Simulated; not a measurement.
# KO4H4, r2SCAN: a self-consistent calculation at fixed positions

Program: an electronic-structure code (development build), plane waves with its own PAW datasets. The system is an isolated atom, molecule or cluster in a periodic box.

## Input

Lengths are in Å, energies in eV and positions fractional. Keys for the starting density, mixing and convergence are left out.

```yaml
crystal:
  lattice:
    - [17.326374, 0.0, 0.0]
    - [0.0, 17.326374, 0.0]
    - [0.0, 0.0, 17.326374]
  atoms:
    - { symbol: K, position: [0.5, 0.5, 0.5] }
    - { symbol: O, position: [0.659353225, 0.5, 0.5] }
    - { symbol: H, position: [0.683016572, 0.5, 0.550789623] }
    - { symbol: O, position: [0.5, 0.659353225, 0.5] }
    - { symbol: H, position: [0.5, 0.683016572, 0.550789623] }
    - { symbol: O, position: [0.340646775, 0.5, 0.5] }
    - { symbol: H, position: [0.316983428, 0.5, 0.550789623] }
    - { symbol: O, position: [0.5, 0.340646775, 0.5] }
    - { symbol: H, position: [0.5, 0.316983428, 0.550789623] }
kpoints:
  mp_grid: { grid: [1, 1, 1], shift: [0.0, 0.0, 0.0] }
magnetization:
  spin_polarized: false
scf:
  occupations: { method: methfessel_paxton, width: 0.1088 }
  lower_state_search: "off"
hamiltonian:
  pseudopotentials: { kind: paw }
  xc: r2scan
total_charge: 1
basis:
  ecutwfc: 500
```

## Result

- Free energy: -3861.2756 eV per cell, -429.0306 eV per atom (its zero depends on the PAW datasets)
- Energy extrapolated to zero smearing: -3861.2631 eV per cell
- Valence electrons: 36
- k-points at the start of the run: 1
- Spin: not polarised

Electrons near each atom are the smooth valence density's integral over a sphere (radii in Å: K 1.40, O 0.95, H 0.66). The spheres may overlap, only waves up to 11 Å⁻¹ are summed, and the values aren't ionic charges.

| Atom | Electrons |
|---|---|
| K 1 | 7.80 |
| O 2 | 5.50 |
| H 3 | 1.04 |
| O 4 | 5.50 |
| H 5 | 1.04 |
| O 6 | 5.50 |
| H 7 | 1.04 |
| O 8 | 5.50 |
| H 9 | 1.04 |

Long-wave Fourier components of the smooth valence density, as its integral over the cell times exp(-iG·r), in electrons:

| h k l | d, Å | Re | Im |
|---|---|---|---|
| 0 0 1 | 17.326 | -35.5 | 0.81 |
| 0 1 0 | 17.326 | -29.1 | 0.00 |
| 1 0 0 | 17.326 | -29.1 | 0.00 |
| 0 1 1 | 12.252 | 28.6 | -0.58 |
| 0 1 -1 | 12.252 | 28.6 | 0.58 |
| 1 0 1 | 12.252 | 28.6 | -0.58 |
| 1 0 -1 | 12.252 | 28.6 | 0.58 |
| 1 1 0 | 12.252 | 22.3 | 0.00 |
| 1 -1 0 | 12.252 | 22.3 | 0.00 |
| 1 1 1 | 10.003 | -22.0 | 0.35 |
| 1 1 -1 | 10.003 | -22.0 | -0.35 |
| 1 -1 1 | 10.003 | -22.0 | 0.35 |
| 1 -1 -1 | 10.003 | -22.0 | -0.35 |
| 0 0 2 | 8.663 | 33.9 | -1.50 |

This state isn't known to be the ground state.
